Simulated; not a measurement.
# Sn3, r2SCAN with spin-orbit coupling: a self-consistent calculation at fixed positions

Program: an electronic-structure code (development build), plane waves with its own PAW datasets. The cell is a crystal's, with a point defect. It was generated, and needn't be a real material.

## Input

Lengths are in Å, energies in eV and positions fractional. Keys for the starting density, mixing and convergence are left out.

```yaml
crystal:
  lattice:
    - [4.774003, -0.019652, 0.001621]
    - [-0.019652, 4.654732, 0.031006]
    - [0.001621, 0.031006, 4.806032]
  atoms:
    - { symbol: Sn, position: [0.030866, 0.476995, 0.476913] }
    - { symbol: Sn, position: [0.519794, 0.91539, 0.482781] }
    - { symbol: Sn, position: [0.473077, 0.492946, 0.054289] }
kpoints:
  mp_grid: { grid: [4, 4, 4], shift: [0.5, 0.5, 0.0] }
magnetization:
  noncollinear: true
  spin_orbit: true
scf:
  occupations: { method: fermi_dirac }
hamiltonian:
  pseudopotentials: { kind: paw_fr }
  xc: r2scan
basis:
  ecutwfc: 500
```

## Result

- Free energy: -18084.0273 eV per cell, -6028.0091 eV per atom (its zero depends on the PAW datasets)
- Energy extrapolated to zero smearing: -18083.9825 eV per cell
- Valence electrons: 42
- k-points at the start of the run: 32
- Spin: spinor wavefunctions, with every site's spin moment under 0.01 μB

Electrons near each atom are the smooth valence density's integral over a sphere (radii in Å: Sn 1.40). The spheres may overlap, only waves up to 11 Å⁻¹ are summed, and the values aren't ionic charges.

| Atom | Electrons |
|---|---|
| Sn 1 | 12.10 |
| Sn 2 | 12.12 |
| Sn 3 | 12.14 |

Long-wave Fourier components of the smooth valence density, as its integral over the cell times exp(-iG·r), in electrons:

| h k l | d, Å | Re | Im |
|---|---|---|---|
| 0 0 1 | 4.806 | -11.4 | -6.39 |
| 1 0 0 | 4.774 | -10.9 | -2.58 |
| 0 1 0 | 4.654 | -12.1 | 3.42 |
| 1 0 1 | 3.388 | -8.80 | 1.84 |
| 1 0 -1 | 3.386 | -7.48 | -3.47 |
| 0 1 1 | 3.365 | -7.10 | -0.17 |
| 1 -1 0 | 3.347 | -6.56 | 9.47 |
| 0 1 -1 | 3.322 | -7.38 | -6.97 |
| 1 1 0 | 3.319 | -8.25 | -1.18 |
| 1 -1 -1 | 2.758 | 18.8 | -5.32 |
| 1 1 1 | 2.744 | 21.3 | 3.45 |
| 1 -1 1 | 2.735 | 21.0 | -6.93 |
| 1 1 -1 | 2.718 | 20.7 | 4.65 |
| 0 0 2 | 2.403 | 17.7 | -0.81 |

This state isn't known to be the ground state.
